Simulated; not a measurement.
# RbZn4As3, PBE0: a self-consistent calculation at fixed positions

Program: an electronic-structure code (development build), plane waves with its own PAW datasets. The cell matches entry 4326074 of the Crystallography Open Database, at 1.016 times its volume per atom.

## Input

Lengths are in Å, energies in eV and positions fractional. Keys for the starting density, mixing and convergence are left out.

```yaml
crystal:
  lattice:
    - [4.194014, 0.0, 0.0]
    - [0.0, 4.194014, 0.0]
    - [0.0, 0.0, 10.411137]
  atoms:
    - { symbol: Rb, position: [0.0, 0.0, 0.5] }
    - { symbol: Zn, position: [0.0, 0.5, 0.15912] }
    - { symbol: Zn, position: [0.5, 0.0, 0.15912] }
    - { symbol: Zn, position: [0.0, 0.5, 0.84088] }
    - { symbol: Zn, position: [0.5, 0.0, 0.84088] }
    - { symbol: As, position: [0.5, 0.5, 0.29233] }
    - { symbol: As, position: [0.5, 0.5, 0.70767] }
    - { symbol: As, position: [0.0, 0.0, 0.0] }
kpoints:
  mp_grid: { grid: [3, 3, 1], shift: [0, 0, 0] }
magnetization:
  spin_polarized: false
scf:
  occupations: { method: fermi_dirac, width: 0.0259 }
hamiltonian:
  pseudopotentials: { kind: paw }
  xc: pbe0
basis:
  ecutwfc: 420
```

## Result

The hybrid ran on the mesh above. Its free energy and density were then corrected to a 4×4×2 mesh, by adding the change that a PBE run showed between the two meshes.

- Free energy: -31120.2490 eV per cell, -3890.0311 eV per atom (its zero depends on the PAW datasets)
- Valence electrons: 102
- k-points at the start of the run: 3
- Spin: not polarised

Electrons near each atom are the smooth valence density's integral over a sphere (radii in Å: Rb 1.40, Zn 1.40, As 1.40). The spheres may overlap, only waves up to 11 Å⁻¹ are summed, and the values aren't ionic charges.

| Atom | Electrons |
|---|---|
| Rb 1 | 7.50 |
| Zn 2 | 11.23 |
| Zn 3 | 11.23 |
| Zn 4 | 11.23 |
| Zn 5 | 11.23 |
| As 6 | 14.22 |
| As 7 | 14.22 |
| As 8 | 14.28 |

Long-wave Fourier components of the smooth valence density, as its integral over the cell times exp(-iG·r), in electrons:

| h k l | d, Å | Re | Im |
|---|---|---|---|
| 0 0 1 | 10.411 | 23.5 | 0.00 |
| 0 0 2 | 5.206 | -20.2 | 0.00 |
| 0 1 0 | 4.194 | -6.47 | 0.00 |
| 1 0 0 | 4.194 | -6.47 | 0.00 |
| 0 1 1 | 3.890 | 12.4 | 0.00 |
| 0 1 -1 | 3.890 | 12.4 | 0.00 |
| 1 0 1 | 3.890 | 12.4 | 0.00 |
| 1 0 -1 | 3.890 | 12.4 | 0.00 |
| 0 0 3 | 3.470 | -13.9 | 0.00 |
| 0 1 2 | 3.266 | 33.7 | 0.00 |
| 0 1 -2 | 3.266 | 33.7 | 0.00 |
| 1 0 2 | 3.266 | 33.7 | 0.00 |
| 1 0 -2 | 3.266 | 33.7 | 0.00 |
| 1 1 0 | 2.966 | 0.74 | 0.00 |

This state isn't known to be the ground state.
